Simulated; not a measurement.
# Ta2Si2Ce, PBE: a self-consistent calculation at fixed positions

Program: an electronic-structure code (development build), plane waves with its own PAW datasets. The cell is a known structure type with other elements put in, then strained and with its atoms displaced. It was generated, and needn't be a real material.

## Input

Lengths are in Å, energies in eV and positions fractional. Keys for the starting density, mixing and convergence are left out.

```yaml
crystal:
  lattice:
    - [4.375191, -0.006452, 0.045027]
    - [-0.006452, 4.300139, -0.136072]
    - [0.061078, -0.184578, 5.708495]
  atoms:
    - { symbol: Ta, position: [0.006947, 0.516893, 0.479674] }
    - { symbol: Ta, position: [0.509745, 0.012366, 0.521015] }
    - { symbol: Si, position: [0.513818, 0.526526, 0.222104] }
    - { symbol: Si, position: [0.489345, 0.499268, 0.73535] }
    - { symbol: Ce, position: [0.97964, 0.974313, 0.998184] }
kpoints:
  mp_grid: { grid: [4, 4, 3], shift: [0.5, 0.5, 0.5] }
magnetization:
  spin_polarized: false
scf:
  occupations: { method: fermi_dirac }
  lower_state_search: "off"
hamiltonian:
  pseudopotentials: { kind: paw }
  xc: pbe
basis:
  ecutwfc: 420
```

## Result

- Free energy: -27712.8036 eV per cell, -5542.5607 eV per atom (its zero depends on the PAW datasets)
- Energy extrapolated to zero smearing: -27712.6645 eV per cell
- Valence electrons: 46
- k-points at the start of the run: 24
- Spin: not polarised

Electrons near each atom are the smooth valence density's integral over a sphere (radii in Å: Ta 1.40, Si 1.40, Ce 1.40). The spheres may overlap, only waves up to 11 Å⁻¹ are summed, and the values aren't ionic charges.

| Atom | Electrons |
|---|---|
| Ta 1 | 11.16 |
| Ta 2 | 11.25 |
| Si 3 | 3.47 |
| Si 4 | 3.72 |
| Ce 5 | 9.24 |

Long-wave Fourier components of the smooth valence density, as its integral over the cell times exp(-iG·r), in electrons:

| h k l | d, Å | Re | Im |
|---|---|---|---|
| 0 0 1 | 5.699 | -11.8 | 0.19 |
| 1 0 0 | 4.375 | 2.84 | 1.16 |
| 0 1 0 | 4.293 | 2.84 | 1.80 |
| 0 1 -1 | 3.540 | 5.13 | -1.27 |
| 1 0 1 | 3.506 | 5.70 | -1.34 |
| 1 0 -1 | 3.436 | 5.29 | 2.58 |
| 0 1 1 | 3.329 | 5.57 | 2.62 |
| 1 -1 0 | 3.067 | -6.34 | -0.53 |
| 1 1 0 | 3.061 | -6.46 | 3.08 |
| 0 0 2 | 2.849 | 14.0 | -0.53 |
| 1 -1 1 | 2.771 | 15.6 | 0.37 |
| 1 1 -1 | 2.732 | 15.3 | -0.69 |
| 1 1 1 | 2.663 | 14.1 | -0.57 |
| 1 -1 -1 | 2.635 | 14.3 | 0.28 |

This state isn't known to be the ground state.
